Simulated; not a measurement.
# K2B4Mg4, r2SCAN: a self-consistent calculation at fixed positions

Program: an electronic-structure code (development build), plane waves with its own PAW datasets. The cell is a known structure type with other elements put in, then strained and with its atoms displaced. It was generated, and needn't be a real material.

## Input

Lengths are in Å, energies in eV and positions fractional. Keys for the starting density, mixing and convergence are left out.

```yaml
crystal:
  lattice:
    - [-0.111205, 4.759463, 3.019349]
    - [0.103453, -4.832332, 3.133048]
    - [5.692456, -0.085948, -3.083094]
  atoms:
    - { symbol: K, position: [0.029926, 0.023652, 0.014866] }
    - { symbol: K, position: [0.766465, 0.240033, 0.488905] }
    - { symbol: B, position: [0.311426, 0.656009, 0.964484] }
    - { symbol: B, position: [0.695618, 0.376547, 0.019569] }
    - { symbol: B, position: [0.416786, 0.534712, 0.473069] }
    - { symbol: B, position: [0.068548, 0.91384, 0.475506] }
    - { symbol: Mg, position: [0.374113, 0.378841, 0.741684] }
    - { symbol: Mg, position: [0.654016, 0.636999, 0.27722] }
    - { symbol: Mg, position: [0.397231, 0.905741, 0.780883] }
    - { symbol: Mg, position: [0.16035, 0.633887, 0.26482] }
kpoints:
  mp_grid: { grid: [4, 4, 3], shift: [0.0, 0.5, 0.0] }
magnetization:
  spin_polarized: false
scf:
  occupations: { method: cold, width: 0.2298 }
  lower_state_search: "off"
hamiltonian:
  pseudopotentials: { kind: paw }
  xc: r2scan
basis:
  ecutwfc: 500
```

## Result

- Free energy: -11404.7215 eV per cell, -1140.4721 eV per atom (its zero depends on the PAW datasets)
- Energy extrapolated to zero smearing: -11404.7188 eV per cell
- Valence electrons: 70
- k-points at the start of the run: 24
- Spin: not polarised

Electrons near each atom are the smooth valence density's integral over a sphere (radii in Å: K 1.40, B 1.15, Mg 1.40). The spheres may overlap, only waves up to 11 Å⁻¹ are summed, and the values aren't ionic charges.

| Atom | Electrons |
|---|---|
| K 1 | 7.92 |
| K 2 | 7.93 |
| B 3 | 2.56 |
| B 4 | 2.56 |
| B 5 | 2.59 |
| B 6 | 2.61 |
| Mg 7 | 9.54 |
| Mg 8 | 9.71 |
| Mg 9 | 9.34 |
| Mg 10 | 9.56 |

Long-wave Fourier components of the smooth valence density, as its integral over the cell times exp(-iG·r), in electrons:

| h k l | d, Å | Re | Im |
|---|---|---|---|
| 0 0 1 | 5.684 | -1.14 | -1.80 |
| 0 1 0 | 4.793 | -6.32 | 5.74 |
| 1 -1 0 | 4.792 | 0.95 | 0.60 |
| 0 1 -1 | 4.716 | -6.01 | -7.14 |
| 1 0 -1 | 4.716 | -7.81 | 5.96 |
| 1 0 0 | 4.624 | -7.01 | -7.77 |
| 1 -1 -1 | 3.745 | 4.87 | -0.65 |
| 1 -1 1 | 3.587 | 5.08 | -1.66 |
| 0 1 1 | 3.101 | 16.9 | 12.6 |
| 1 0 -2 | 3.085 | 14.3 | 15.8 |
| 1 1 -1 | 3.075 | -0.10 | -0.18 |
| 0 1 -2 | 3.039 | 17.6 | -13.0 |
| 1 0 1 | 3.009 | 12.4 | -16.6 |
| 0 0 2 | 2.842 | -12.5 | 6.34 |

This state isn't known to be the ground state.
